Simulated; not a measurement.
# F2Ba2O2Ag, HSE06: a self-consistent calculation at fixed positions

Program: an electronic-structure code (development build), plane waves with its own PAW datasets. The cell is a known structure type with other elements put in, then strained and with its atoms displaced. It was generated, and needn't be a real material.

## Input

Lengths are in Å, energies in eV and positions fractional. Keys for the starting density, mixing and convergence are left out.

```yaml
crystal:
  lattice:
    - [0.002472, 4.252814, 0.001172]
    - [4.247972, 0.002472, -0.000188]
    - [2.125541, 2.125654, -7.170738]
  atoms:
    - { symbol: F, position: [0.752595, 0.253708, 0.497152] }
    - { symbol: F, position: [0.251552, 0.751927, 0.500234] }
    - { symbol: Ba, position: [0.366507, 0.358724, 0.269665] }
    - { symbol: Ba, position: [0.630211, 0.641107, 0.735469] }
    - { symbol: O, position: [0.501186, 0.003293, 0.00279] }
    - { symbol: O, position: [0.005122, 0.501057, 0.997118] }
    - { symbol: Ag, position: [0.006011, 0.007677, 0.000941] }
kpoints:
  mp_grid: { grid: [3, 3, 2], shift: [0, 0, 0] }
magnetization:
  spin_polarized: false
scf:
  occupations: { method: cold, width: 0.0506 }
hamiltonian:
  pseudopotentials: { kind: paw }
  xc: hse06
basis:
  ecutwfc: 420
```

## Result

The hybrid ran on the mesh above. Its free energy and density were then corrected to a 5×5×3 mesh, by adding the change that a PBE run showed between the two meshes.

- Free energy: -22259.7317 eV per cell, -3179.9617 eV per atom (its zero depends on the PAW datasets)
- Valence electrons: 65
- k-points at the start of the run: 10
- Spin: not polarised

Electrons near each atom are the smooth valence density's integral over a sphere (radii in Å: F 0.96, Ba 1.40, O 0.95, Ag 1.40). The spheres may overlap, only waves up to 11 Å⁻¹ are summed, and the values aren't ionic charges.

| Atom | Electrons |
|---|---|
| F 1 | 6.74 |
| F 2 | 6.74 |
| Ba 3 | 7.36 |
| Ba 4 | 7.35 |
| O 5 | 5.61 |
| O 6 | 5.62 |
| Ag 7 | 18.23 |

Long-wave Fourier components of the smooth valence density, as its integral over the cell times exp(-iG·r), in electrons:

| h k l | d, Å | Re | Im |
|---|---|---|---|
| 0 0 1 | 7.171 | 13.8 | -0.19 |
| 1 0 0 | 4.078 | 7.65 | -0.77 |
| 1 0 1 | 4.077 | 7.85 | -0.55 |
| 0 1 1 | 4.073 | 7.24 | -0.95 |
| 0 1 0 | 4.073 | 7.99 | -0.79 |
| 0 0 2 | 3.586 | 27.4 | 0.33 |
| 1 0 -1 | 3.178 | 19.1 | -0.54 |
| 1 0 2 | 3.177 | 19.1 | -0.56 |
| 0 1 2 | 3.176 | 19.2 | -1.37 |
| 0 1 -1 | 3.175 | 19.7 | -0.35 |
| 1 1 1 | 3.007 | -0.84 | -0.64 |
| 1 -1 0 | 3.004 | -0.81 | 0.20 |
| 1 1 0 | 2.774 | 13.1 | -1.06 |
| 1 1 2 | 2.773 | 13.5 | -1.02 |

This state isn't known to be the ground state.
